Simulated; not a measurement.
# SeY, a composed functional: a self-consistent calculation at fixed positions

Program: an electronic-structure code (development build), plane waves with its own PAW datasets. The cell is a known structure type with other elements put in, at an estimated volume. It was generated, and needn't be a real material.

## Input

Lengths are in Å, energies in eV and positions fractional. Keys for the starting density, mixing and convergence are left out.

```yaml
crystal:
  lattice:
    - [0.0, 2.865129, 2.865129]
    - [2.865129, 0.0, 2.865129]
    - [2.865129, 2.865129, 0.0]
  atoms:
    - { symbol: Se, position: [0.5, 0.5, 0.5] }
    - { symbol: "Y", position: [0.0, 0.0, 0.0] }
kpoints:
  mp_grid: { grid: [5, 5, 5], shift: [0.0, 0.0, 0.0] }
magnetization:
  spin_polarized: false
scf:
  occupations: { method: fermi_dirac }
  lower_state_search: "off"
hamiltonian:
  pseudopotentials: { kind: paw }
  xc: { exchange: pbe, correlation: vwn5 }
basis:
  ecutwfc: 420
```

## Result

- Free energy: -9404.0230 eV per cell, -4702.0115 eV per atom (its zero depends on the PAW datasets)
- Energy extrapolated to zero smearing: -9404.0035 eV per cell
- Valence electrons: 27
- k-points at the start of the run: 10
- Spin: not polarised

Electrons near each atom are the smooth valence density's integral over a sphere (radii in Å: Se 1.40, Y 1.40). The spheres may overlap, only waves up to 11 Å⁻¹ are summed, and the values aren't ionic charges.

| Atom | Electrons |
|---|---|
| Se 1 | 15.33 |
| Y 2 | 8.92 |

Long-wave Fourier components of the smooth valence density, as its integral over the cell times exp(-iG·r), in electrons:

| h k l | d, Å | Re | Im |
|---|---|---|---|
| 0 0 1 | 3.308 | -5.79 | 0.00 |
| 0 1 0 | 3.308 | -5.79 | 0.00 |
| 1 0 0 | 3.308 | -5.79 | 0.00 |
| 1 1 1 | 3.308 | -5.79 | 0.00 |
| 0 1 1 | 2.865 | 15.6 | 0.00 |
| 1 0 1 | 2.865 | 15.6 | 0.00 |
| 1 1 0 | 2.865 | 15.6 | 0.00 |
| 0 1 -1 | 2.026 | 10.8 | 0.00 |
| 1 0 -1 | 2.026 | 10.8 | 0.00 |
| 1 1 2 | 2.026 | 10.8 | 0.00 |
| 1 2 1 | 2.026 | 10.8 | 0.00 |
| 1 -1 0 | 2.026 | 10.8 | 0.00 |
| 2 1 1 | 2.026 | 10.8 | 0.00 |
| 0 1 2 | 1.728 | -4.58 | 0.00 |

This state isn't known to be the ground state.
